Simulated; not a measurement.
# Ag3Nd, a composed functional: a self-consistent calculation at fixed positions

Program: an electronic-structure code (development build), plane waves with its own PAW datasets. The cell is a known structure type with other elements put in, at an estimated volume. It was generated, and needn't be a real material.

## Input

Lengths are in Å, energies in eV and positions fractional. Keys for the starting density, mixing and convergence are left out.

```yaml
crystal:
  lattice:
    - [4.35376166, 0.0, 0.0]
    - [0.0, 4.35376166, 0.0]
    - [0.0, 0.0, 4.35376166]
  atoms:
    - { symbol: Ag, position: [0.0, 0.5, 0.5] }
    - { symbol: Ag, position: [0.5, 0.0, 0.5] }
    - { symbol: Ag, position: [0.5, 0.5, 0.0] }
    - { symbol: Nd, position: [0.0, 0.0, 0.0] }
kpoints:
  mp_grid: { grid: [4, 4, 4], shift: [0.5, 0.5, 0.5] }
magnetization:
  spin_polarized: false
scf:
  occupations: { method: fermi_dirac }
  lower_state_search: "off"
hamiltonian:
  pseudopotentials: { kind: paw }
  xc:
    exchange: { pbe: { weight: 1.0, kappa: 0.854, mu: 0.1661 } }
    correlation: { pbe: { weight: 1.0, beta: 0.0641 } }
basis:
  ecutwfc: 420
```

## Result

- Free energy: -29922.1915 eV per cell, -7480.5479 eV per atom (its zero depends on the PAW datasets)
- Energy extrapolated to zero smearing: -29921.8482 eV per cell
- Valence electrons: 71
- k-points at the start of the run: 4
- Spin: not polarised

Electrons near each atom are the smooth valence density's integral over a sphere (radii in Å: Ag 1.40, Nd 1.40). The spheres may overlap, only waves up to 11 Å⁻¹ are summed, and the values aren't ionic charges.

| Atom | Electrons |
|---|---|
| Ag 1 | 18.09 |
| Ag 2 | 18.09 |
| Ag 3 | 18.09 |
| Nd 4 | 11.57 |

Long-wave Fourier components of the smooth valence density, as its integral over the cell times exp(-iG·r), in electrons:

| h k l | d, Å | Re | Im |
|---|---|---|---|
| 0 0 1 | 4.354 | -6.14 | 0.00 |
| 0 1 0 | 4.354 | -6.14 | 0.00 |
| 1 0 0 | 4.354 | -6.14 | 0.00 |
| 0 1 1 | 3.079 | -6.08 | 0.00 |
| 0 1 -1 | 3.079 | -6.08 | 0.00 |
| 1 0 1 | 3.079 | -6.08 | 0.00 |
| 1 0 -1 | 3.079 | -6.08 | 0.00 |
| 1 1 0 | 3.079 | -6.08 | 0.00 |
| 1 -1 0 | 3.079 | -6.08 | 0.00 |
| 1 1 1 | 2.514 | 37.6 | 0.00 |
| 1 1 -1 | 2.514 | 37.6 | 0.00 |
| 1 -1 1 | 2.514 | 37.6 | 0.00 |
| 1 -1 -1 | 2.514 | 37.6 | 0.00 |
| 0 0 2 | 2.177 | 31.7 | 0.00 |

This state isn't known to be the ground state.
